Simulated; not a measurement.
# Li2O4Co2, a composed functional: a self-consistent calculation at fixed positions

Program: an electronic-structure code (development build), plane waves with its own PAW datasets. The cell is a crystal's, with a point defect. It was generated, and needn't be a real material.

## Input

Lengths are in Å, energies in eV and positions fractional. Keys for the starting density, mixing and convergence are left out.

```yaml
crystal:
  lattice:
    - [4.299126, 2.39704, -0.004257]
    - [-1.473798, 2.467632, -0.008336]
    - [1.436435, 0.784956, 4.795103]
  atoms:
    - { symbol: Li, position: [0.012625, 0.003502, 0.997993] }
    - { symbol: Li, position: [0.497682, 0.515123, 0.000443] }
    - { symbol: O, position: [0.002364, 0.485347, 0.484265] }
    - { symbol: Co, position: [0.496432, 0.992605, 0.498574] }
    - { symbol: O, position: [0.269655, 0.497214, 0.711341] }
    - { symbol: O, position: [0.75479, 0.990621, 0.725028] }
    - { symbol: O, position: [0.228002, 0.998075, 0.277655] }
    - { symbol: Co, position: [0.740338, 0.495649, 0.275245] }
kpoints:
  mp_grid: { grid: [2, 4, 2], shift: [0, 0, 0] }
magnetization:
  spin_polarized: false
scf:
  occupations: { method: fermi_dirac }
hamiltonian:
  pseudopotentials: { kind: paw }
  xc:
    exchange: hjs_pbesol
    correlation: pbesol
    exx: { coeff: 0.232, omega: 0.278 }
total_charge: 2
basis:
  ecutwfc: 420
```

## Result

The hybrid ran on the mesh above. Its free energy and density were then corrected to a 4×6×4 mesh, by adding the change that a PBEsol run showed between the two meshes.

- Free energy: -12861.1746 eV per cell, -1607.6468 eV per atom (its zero depends on the PAW datasets)
- Valence electrons: 62
- k-points at the start of the run: 12
- Spin: not polarised

Electrons near each atom are the smooth valence density's integral over a sphere (radii in Å: Li 1.40, O 0.95, Co 1.39). The spheres may overlap, only waves up to 11 Å⁻¹ are summed, and the values aren't ionic charges.

| Atom | Electrons |
|---|---|
| Li 1 | 3.28 |
| Li 2 | 3.20 |
| O 3 | 5.10 |
| Co 4 | 17.86 |
| O 5 | 5.46 |
| O 6 | 5.31 |
| O 7 | 5.34 |
| Co 8 | 17.18 |

Long-wave Fourier components of the smooth valence density, as its integral over the cell times exp(-iG·r), in electrons:

| h k l | d, Å | Re | Im |
|---|---|---|---|
| 0 0 1 | 4.796 | -20.6 | -9.95 |
| 1 0 0 | 4.658 | -10.3 | 8.86 |
| 1 0 1 | 4.058 | 18.3 | -1.43 |
| 1 0 -1 | 2.906 | 0.31 | -0.51 |
| 0 1 0 | 2.873 | 0.15 | 0.23 |
| 1 0 2 | 2.482 | -10.3 | -7.36 |
| 1 -1 0 | 2.474 | -9.61 | -6.72 |
| 0 1 -1 | 2.471 | -5.55 | -7.66 |
| 0 1 1 | 2.458 | -6.40 | 7.50 |
| 2 0 1 | 2.424 | -10.8 | 6.49 |
| 1 1 0 | 2.417 | -9.29 | -8.57 |
| 0 0 2 | 2.398 | -2.98 | 3.06 |
| 1 -1 1 | 2.376 | -3.97 | 0.93 |
| 2 0 0 | 2.329 | -3.84 | -1.19 |

This state isn't known to be the ground state.
